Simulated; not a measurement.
# MnSbBa2O6, PBEsol +U: a self-consistent calculation at fixed positions

Program: an electronic-structure code (development build), plane waves with its own PAW datasets. The cell is a known structure type with other elements put in, at an estimated volume. It was generated, and needn't be a real material.

## Input

Lengths are in Å, energies in eV and positions fractional. Keys for the starting density, mixing and convergence are left out.

```yaml
crystal:
  lattice:
    - [0.0, 3.98449407, 3.98449407]
    - [3.98449407, 0.0, 3.98449407]
    - [3.98449407, 3.98449407, 0.0]
  atoms:
    - { symbol: Mn, position: [0.0, 0.0, 0.0], spin: 4.0 }
    - { symbol: Sb, position: [0.5, 0.5, 0.5] }
    - { symbol: Ba, position: [0.25, 0.25, 0.25] }
    - { symbol: Ba, position: [0.75, 0.75, 0.75] }
    - { symbol: O, position: [0.748463163, 0.251536837, 0.251536837] }
    - { symbol: O, position: [0.251536837, 0.748463163, 0.748463163] }
    - { symbol: O, position: [0.251536837, 0.748463163, 0.251536837] }
    - { symbol: O, position: [0.748463163, 0.251536837, 0.748463163] }
    - { symbol: O, position: [0.251536837, 0.251536837, 0.748463163] }
    - { symbol: O, position: [0.748463163, 0.748463163, 0.251536837] }
kpoints:
  mp_grid: { grid: [4, 4, 4], shift: [0.0, 0.0, 0.0] }
magnetization:
  spin_polarized: true
scf:
  occupations: { method: fermi_dirac, width: 0.0605 }
hamiltonian:
  pseudopotentials: { kind: paw }
  xc: pbesol
  hubbard:
    projectors: all-electron-ortho-atomic
    sites: [{ species: Mn, l: d, u_eff: 5.04 }]
basis:
  ecutwfc: 420
```

## Result

- Free energy: -25371.5586 eV per cell, -2537.1559 eV per atom (its zero depends on the PAW datasets)
- Energy extrapolated to zero smearing: -25371.5497 eV per cell
- Valence electrons: 86
- k-points at the start of the run: 8
- Spin: collinear
- Total spin moment of the cell: about 4.0 μB

Electrons near each atom are the smooth valence density's integral over a sphere (radii in Å: Mn 1.40, Sb 1.40, Ba 1.40, O 0.95). The spheres may overlap, only waves up to 11 Å⁻¹ are summed, and the values aren't ionic charges. The spin moments are the program's own, from other spheres that don't overlap.

| Atom | Electrons | Spin moment, μB |
|---|---|---|
| Mn 1 | 14.87 | 3.59 |
| Sb 2 | 14.08 | 0.02 |
| Ba 3 | 7.46 | 0.00 |
| Ba 4 | 7.46 | 0.00 |
| O 5 | 5.73 | -0.03 |
| O 6 | 5.73 | -0.03 |
| O 7 | 5.73 | -0.03 |
| O 8 | 5.73 | -0.03 |
| O 9 | 5.73 | -0.03 |
| O 10 | 5.73 | -0.03 |

Eigenvalues of the Hubbard occupation matrices (spin up; spin down):

- Mn 1 3d: 0.79 0.79 1.00 1.00 1.00; 0.07 0.07 0.07 0.15 0.15

Long-wave Fourier components of the smooth valence density, as the integral over the cell of the density times exp(-iG·r), in electrons:

| h k l | d, Å | Re | Im |
|---|---|---|---|
| 0 0 1 | 4.601 | 0.69 | 0.00 |
| 0 1 0 | 4.601 | 0.69 | 0.00 |
| 1 0 0 | 4.601 | 0.69 | 0.00 |
| 1 1 1 | 4.601 | 0.69 | 0.00 |
| 0 1 1 | 3.985 | 22.0 | 0.00 |
| 1 0 1 | 3.985 | 22.0 | 0.00 |
| 1 1 0 | 3.985 | 22.0 | 0.00 |
| 0 1 -1 | 2.817 | 15.5 | 0.00 |
| 1 0 -1 | 2.817 | 15.5 | 0.00 |
| 1 1 2 | 2.817 | 15.5 | 0.00 |
| 1 2 1 | 2.817 | 15.5 | 0.00 |
| 1 -1 0 | 2.817 | 15.5 | 0.00 |
| 2 1 1 | 2.817 | 15.5 | 0.00 |
| 0 1 2 | 2.403 | 1.67 | 0.00 |

This state isn't known to be the ground state.
